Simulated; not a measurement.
# YbTl2Sb2, r2SCAN: a self-consistent calculation at fixed positions

Program: an electronic-structure code (development build), plane waves with its own PAW datasets. The cell is a known structure type with other elements put in, then strained and with its atoms displaced. It was generated, and needn't be a real material.

## Input

Lengths are in Å, energies in eV and positions fractional. Keys for the starting density, mixing and convergence are left out.

```yaml
crystal:
  lattice:
    - [5.008046, -0.034198, 0.000637]
    - [-2.533639, 4.307513, -0.064824]
    - [0.001036, -0.121157, 8.144895]
  atoms:
    - { symbol: Yb, position: [0.924128, 0.998709, 0.953719] }
    - { symbol: Tl, position: [0.38821, 0.661207, 0.654304] }
    - { symbol: Tl, position: [0.693863, 0.317921, 0.368782] }
    - { symbol: Sb, position: [0.332749, 0.661283, 0.276315] }
    - { symbol: Sb, position: [0.722038, 0.385591, 0.750475] }
kpoints:
  mp_grid: { grid: [4, 4, 3], shift: [0.0, 0.5, 0.5] }
magnetization:
  spin_polarized: false
scf:
  occupations: { method: cold, width: 0.2015 }
  lower_state_search: standard
hamiltonian:
  pseudopotentials: { kind: paw }
  xc: r2scan
basis:
  ecutwfc: 500
```

## Result

- Free energy: -49721.6713 eV per cell, -9944.3343 eV per atom (its zero depends on the PAW datasets)
- Energy extrapolated to zero smearing: -49721.7435 eV per cell
- Valence electrons: 80
- k-points at the start of the run: 24
- Spin: not polarised

Electrons near each atom are the smooth valence density's integral over a sphere (radii in Å: Yb 1.40, Tl 1.40, Sb 1.40). The spheres may overlap, only waves up to 11 Å⁻¹ are summed, and the values aren't ionic charges.

| Atom | Electrons |
|---|---|
| Yb 1 | 21.95 |
| Tl 2 | 11.36 |
| Tl 3 | 11.31 |
| Sb 4 | 13.08 |
| Sb 5 | 13.20 |

Long-wave Fourier components of the smooth valence density, as its integral over the cell times exp(-iG·r), in electrons:

| h k l | d, Å | Re | Im |
|---|---|---|---|
| 0 0 1 | 8.142 | 4.55 | 7.69 |
| 1 -1 0 | 4.351 | -1.99 | 11.7 |
| 1 0 0 | 4.299 | -0.75 | 13.0 |
| 0 1 0 | 4.289 | -3.95 | 1.76 |
| 0 0 2 | 4.071 | -9.55 | 14.7 |
| 1 -1 1 | 3.862 | 26.0 | 13.4 |
| 0 1 -1 | 3.842 | 19.6 | -1.93 |
| 1 0 -1 | 3.825 | 33.8 | 2.54 |
| 1 -1 -1 | 3.813 | 17.0 | -1.87 |
| 1 0 1 | 3.778 | 10.8 | 12.2 |
| 0 1 1 | 3.749 | 27.4 | 1.58 |
| 0 1 -2 | 2.998 | 17.1 | -10.9 |
| 1 -1 2 | 2.995 | 26.2 | 7.07 |
| 1 0 -2 | 2.978 | 32.3 | -3.26 |

This state isn't known to be the ground state.
